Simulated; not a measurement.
# SbI2La2, r2SCAN: a self-consistent calculation at fixed positions

Program: an electronic-structure code (development build), plane waves with its own PAW datasets. The cell is disordered. It was generated, and needn't be a real material.

## Input

Lengths are in Å, energies in eV and positions fractional. Keys for the starting density, mixing and convergence are left out.

```yaml
crystal:
  lattice:
    - [6.367626, 0.139067, 0.780341]
    - [0.309418, 5.844923, -0.71947]
    - [0.087653, -0.578907, 5.733981]
  atoms:
    - { symbol: Sb, position: [0.47933, 0.549929, 0.918735] }
    - { symbol: I, position: [0.232343, 0.019157, 0.971841] }
    - { symbol: I, position: [0.355891, 0.270565, 0.452119] }
    - { symbol: La, position: [0.761027, 0.998749, 0.738099] }
    - { symbol: La, position: [0.950821, 0.565734, 0.131607] }
kpoints:
  mp_grid: { grid: [3, 3, 3], shift: [0.0, 0.0, 0.0] }
magnetization:
  spin_polarized: false
scf:
  occupations: { method: fermi_dirac }
  lower_state_search: "off"
hamiltonian:
  pseudopotentials: { kind: paw }
  xc: r2scan
basis:
  ecutwfc: 500
```

## Result

- Free energy: -34085.8431 eV per cell, -6817.1686 eV per atom (its zero depends on the PAW datasets)
- Energy extrapolated to zero smearing: -34085.7337 eV per cell
- Valence electrons: 71
- k-points at the start of the run: 14
- Spin: not polarised

Electrons near each atom are the smooth valence density's integral over a sphere (radii in Å: Sb 1.40, I 1.40, La 1.40). The spheres may overlap, only waves up to 11 Å⁻¹ are summed, and the values aren't ionic charges.

| Atom | Electrons |
|---|---|
| Sb 1 | 13.08 |
| I 2 | 15.14 |
| I 3 | 15.09 |
| La 4 | 8.11 |
| La 5 | 8.12 |

Long-wave Fourier components of the smooth valence density, as its integral over the cell times exp(-iG·r), in electrons:

| h k l | d, Å | Re | Im |
|---|---|---|---|
| 1 0 0 | 6.332 | -12.1 | -17.3 |
| 0 1 0 | 5.729 | 0.99 | -8.88 |
| 0 0 1 | 5.558 | 16.1 | 6.47 |
| 0 1 -1 | 4.547 | 3.67 | 7.45 |
| 1 0 1 | 4.530 | -1.72 | -10.4 |
| 1 1 0 | 4.455 | -4.07 | 1.27 |
| 1 -1 0 | 4.068 | 19.7 | -11.9 |
| 1 0 -1 | 3.896 | 7.36 | 3.13 |
| 1 -1 1 | 3.786 | -11.8 | 0.96 |
| 1 1 -1 | 3.607 | 12.2 | -32.5 |
| 0 1 1 | 3.596 | -2.48 | 19.8 |
| 1 1 1 | 3.358 | 13.6 | -9.39 |
| 2 0 0 | 3.166 | -4.86 | 13.2 |
| 2 0 1 | 2.949 | 5.77 | -11.4 |

This state isn't known to be the ground state.
